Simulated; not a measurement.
# PdLi2O2, revPBE: a self-consistent calculation at fixed positions

Program: an electronic-structure code (development build), plane waves with its own PAW datasets. The cell is strained, with displaced atoms. It was generated, and needn't be a real material.

## Input

Lengths are in Å, energies in eV and positions fractional. Keys for the starting density, mixing and convergence are left out.

```yaml
crystal:
  lattice:
    - [-0.005538, 3.072109, -0.041526]
    - [3.807118, -0.006963, 0.024762]
    - [1.869824, 1.597856, -4.801668]
  atoms:
    - { symbol: Pd, position: [0.957158, 0.975948, 0.987838], spin: 1.0 }
    - { symbol: Li, position: [0.265531, 0.240307, 0.496605] }
    - { symbol: Li, position: [0.725148, 0.799802, 0.494281] }
    - { symbol: O, position: [0.655131, 0.140636, 0.717877] }
    - { symbol: O, position: [0.337733, 0.920562, 0.242257] }
kpoints:
  mp_grid: { grid: [6, 5, 4], shift: [0.0, 0.0, 0.5] }
magnetization:
  spin_polarized: true
scf:
  occupations: { method: gaussian, width: 0.0314 }
hamiltonian:
  pseudopotentials: { kind: paw }
  xc: revpbe
basis:
  ecutwfc: 420
```

## Result

- Free energy: -8526.6667 eV per cell, -1705.3333 eV per atom (its zero depends on the PAW datasets)
- Energy extrapolated to zero smearing: -8526.6667 eV per cell
- Valence electrons: 36
- k-points at the start of the run: 60
- Spin: collinear, with every site's spin moment under 0.01 μB

Electrons near each atom are the smooth valence density's integral over a sphere (radii in Å: Pd 1.40, Li 1.40, O 0.95). The spheres may overlap, only waves up to 11 Å⁻¹ are summed, and the values aren't ionic charges.

| Atom | Electrons |
|---|---|
| Pd 1 | 17.84 |
| Li 2 | 3.80 |
| Li 3 | 3.54 |
| O 4 | 5.75 |
| O 5 | 5.73 |

Long-wave Fourier components of the smooth valence density, as the integral over the cell of the density times exp(-iG·r), in electrons:

| h k l | d, Å | Re | Im |
|---|---|---|---|
| 0 0 1 | 4.792 | 9.42 | 0.91 |
| 0 1 0 | 3.554 | 20.9 | 0.38 |
| 0 1 1 | 3.522 | 17.4 | 2.60 |
| 1 0 1 | 2.948 | 4.29 | 2.87 |
| 1 0 0 | 2.902 | 5.77 | 2.89 |
| 0 1 -1 | 2.463 | 3.69 | 2.49 |
| 0 1 2 | 2.432 | 3.01 | 2.42 |
| 0 0 2 | 2.396 | 5.50 | -0.22 |
| 1 -1 0 | 2.394 | 5.50 | 0.06 |
| 1 1 1 | 2.386 | 4.07 | 4.58 |
| 1 0 2 | 2.245 | 12.2 | 4.86 |
| 1 0 -1 | 2.185 | 14.7 | 1.01 |
| 1 -1 1 | 2.167 | 3.89 | 0.55 |
| 1 1 2 | 2.147 | 4.12 | 4.62 |

This state isn't known to be the ground state.
